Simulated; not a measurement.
# Cl6K2Cs2, r2SCAN: a self-consistent calculation at fixed positions

Program: an electronic-structure code (development build), plane waves with its own PAW datasets. The cell is a known structure type with other elements put in, then strained and with its atoms displaced. It was generated, and needn't be a real material.

## Input

Lengths are in Å, energies in eV and positions fractional. Keys for the starting density, mixing and convergence are left out.

```yaml
crystal:
  lattice:
    - [3.922247, 6.839605, -0.03237]
    - [-3.864561, 6.8063, -0.040724]
    - [0.006937, -0.035041, 6.468661]
  atoms:
    - { symbol: Cl, position: [0.167342, 0.173535, 0.253272] }
    - { symbol: Cl, position: [0.8375, 0.311114, 0.77674] }
    - { symbol: Cl, position: [0.652392, 0.145541, 0.276259] }
    - { symbol: Cl, position: [0.882309, 0.797247, 0.776549] }
    - { symbol: Cl, position: [0.098235, 0.723774, 0.248872] }
    - { symbol: Cl, position: [0.318504, 0.82526, 0.764913] }
    - { symbol: K, position: [0.977977, 0.033474, 0.997501] }
    - { symbol: K, position: [0.99659, 0.981636, 0.49478] }
    - { symbol: Cs, position: [0.358817, 0.354681, 0.736616] }
    - { symbol: Cs, position: [0.721573, 0.642878, 0.235679] }
kpoints:
  mp_grid: { grid: [3, 3, 3], shift: [0.0, 0.5, 0.0] }
magnetization:
  spin_polarized: false
scf:
  occupations: { method: fermi_dirac }
  lower_state_search: "off"
hamiltonian:
  pseudopotentials: { kind: paw }
  xc: r2scan
basis:
  ecutwfc: 500
```

## Result

- Free energy: -20970.9373 eV per cell, -2097.0937 eV per atom (its zero depends on the PAW datasets)
- Energy extrapolated to zero smearing: -20970.7048 eV per cell
- Valence electrons: 78
- k-points at the start of the run: 14
- Spin: not polarised

Electrons near each atom are the smooth valence density's integral over a sphere (radii in Å: Cl 1.28, K 1.40, Cs 1.40). The spheres may overlap, only waves up to 11 Å⁻¹ are summed, and the values aren't ionic charges.

| Atom | Electrons |
|---|---|
| Cl 1 | 6.12 |
| Cl 2 | 6.20 |
| Cl 3 | 6.14 |
| Cl 4 | 6.14 |
| Cl 5 | 6.21 |
| Cl 6 | 6.13 |
| K 7 | 8.15 |
| K 8 | 8.12 |
| Cs 9 | 6.67 |
| Cs 10 | 6.67 |

Long-wave Fourier components of the smooth valence density, as its integral over the cell times exp(-iG·r), in electrons:

| h k l | d, Å | Re | Im |
|---|---|---|---|
| 1 1 0 | 6.822 | 15.4 | 4.06 |
| 1 0 0 | 6.788 | 19.7 | 2.61 |
| 0 1 0 | 6.738 | 14.7 | 0.60 |
| 0 0 1 | 6.468 | 1.58 | -0.23 |
| 1 1 -1 | 4.720 | 0.39 | -8.75 |
| 1 0 -1 | 4.691 | -1.33 | 4.02 |
| 0 1 -1 | 4.683 | -0.56 | 2.78 |
| 1 0 1 | 4.675 | 4.41 | -0.23 |
| 1 1 1 | 4.669 | -0.14 | 2.17 |
| 0 1 1 | 4.649 | -0.63 | -3.03 |
| 2 1 0 | 3.942 | 10.9 | -0.81 |
| 1 2 0 | 3.913 | 11.1 | 0.18 |
| 1 -1 0 | 3.893 | 11.7 | -5.50 |
| 2 2 0 | 3.411 | -5.36 | 0.96 |

This state isn't known to be the ground state.
